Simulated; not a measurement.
# Se6Cl2Ag2Bi4S, r2SCAN: a self-consistent calculation at fixed positions

Program: an electronic-structure code (development build), plane waves with its own PAW datasets. The cell is a crystal's, with a point defect. It was generated, and needn't be a real material.

## Input

Lengths are in Å, energies in eV and positions fractional. Keys for the starting density, mixing and convergence are left out.

```yaml
crystal:
  lattice:
    - [8.006789, -0.191406, 0.074038]
    - [-0.098579, 4.09244, -0.036557]
    - [-2.636883, -0.030673, 11.335237]
  atoms:
    - { symbol: Se, position: [0.044892, 0.264009, 0.153913] }
    - { symbol: Se, position: [0.960188, 0.763757, 0.844535] }
    - { symbol: Se, position: [0.20608, 0.268814, 0.668376] }
    - { symbol: Se, position: [0.785625, 0.771966, 0.340596] }
    - { symbol: Cl, position: [0.576272, 0.240214, 0.900001] }
    - { symbol: Cl, position: [0.40681, 0.729595, 0.102322] }
    - { symbol: Ag, position: [0.049733, 0.279202, 0.406584] }
    - { symbol: Ag, position: [0.953288, 0.734223, 0.58905] }
    - { symbol: Se, position: [0.68743, 0.280123, 0.579029] }
    - { symbol: Se, position: [0.309251, 0.765201, 0.412867] }
    - { symbol: Bi, position: [0.543304, 0.262927, 0.336194] }
    - { symbol: Bi, position: [0.475785, 0.733923, 0.671021] }
    - { symbol: Bi, position: [0.18289, 0.239202, 0.930293] }
    - { symbol: Bi, position: [0.809551, 0.741761, 0.069582] }
    - { symbol: S, position: [0.208086, 0.729614, 0.764639] }
kpoints:
  mp_grid: { grid: [3, 5, 2], shift: [0.5, 0.0, 0.0] }
magnetization:
  spin_polarized: false
scf:
  occupations: { method: fermi_dirac }
  lower_state_search: "off"
hamiltonian:
  pseudopotentials: { kind: paw }
  xc: r2scan
basis:
  ecutwfc: 500
```

## Result

- Free energy: -100796.0827 eV per cell, -6719.7388 eV per atom (its zero depends on the PAW datasets)
- Energy extrapolated to zero smearing: -100796.0178 eV per cell
- Valence electrons: 214
- k-points at the start of the run: 16
- Spin: not polarised

Electrons near each atom are the smooth valence density's integral over a sphere (radii in Å: Se 1.40, Cl 1.28, Ag 1.40, Bi 1.40, S 1.32). The spheres may overlap, only waves up to 11 Å⁻¹ are summed, and the values aren't ionic charges.

| Atom | Electrons |
|---|---|
| Se 1 | 14.93 |
| Se 2 | 15.12 |
| Se 3 | 15.28 |
| Se 4 | 15.01 |
| Cl 5 | 6.18 |
| Cl 6 | 6.18 |
| Ag 7 | 17.87 |
| Ag 8 | 17.96 |
| Se 9 | 14.99 |
| Se 10 | 14.92 |
| Bi 11 | 12.62 |
| Bi 12 | 12.67 |
| Bi 13 | 12.68 |
| Bi 14 | 12.60 |
| S 15 | 5.74 |

Long-wave Fourier components of the smooth valence density, as its integral over the cell times exp(-iG·r), in electrons:

| h k l | d, Å | Re | Im |
|---|---|---|---|
| 0 0 1 | 11.358 | -33.3 | 5.23 |
| 1 0 0 | 7.808 | 33.6 | -4.53 |
| 1 0 -1 | 7.209 | -7.71 | -4.21 |
| 1 0 1 | 5.865 | 20.2 | -1.17 |
| 0 0 2 | 5.679 | 6.54 | 3.22 |
| 1 0 -2 | 5.159 | -0.36 | 6.42 |
| 1 0 2 | 4.180 | 14.1 | 5.54 |
| 0 1 0 | 4.088 | -7.69 | 4.21 |
| 2 0 -1 | 3.967 | -4.13 | 1.77 |
| 2 0 0 | 3.904 | 11.2 | -6.64 |
| 0 1 -1 | 3.868 | 14.3 | 1.40 |
| 0 1 1 | 3.826 | -4.27 | -1.75 |
| 0 0 3 | 3.786 | 24.7 | -6.87 |
| 1 0 -3 | 3.742 | -5.09 | 0.95 |

This state isn't known to be the ground state.
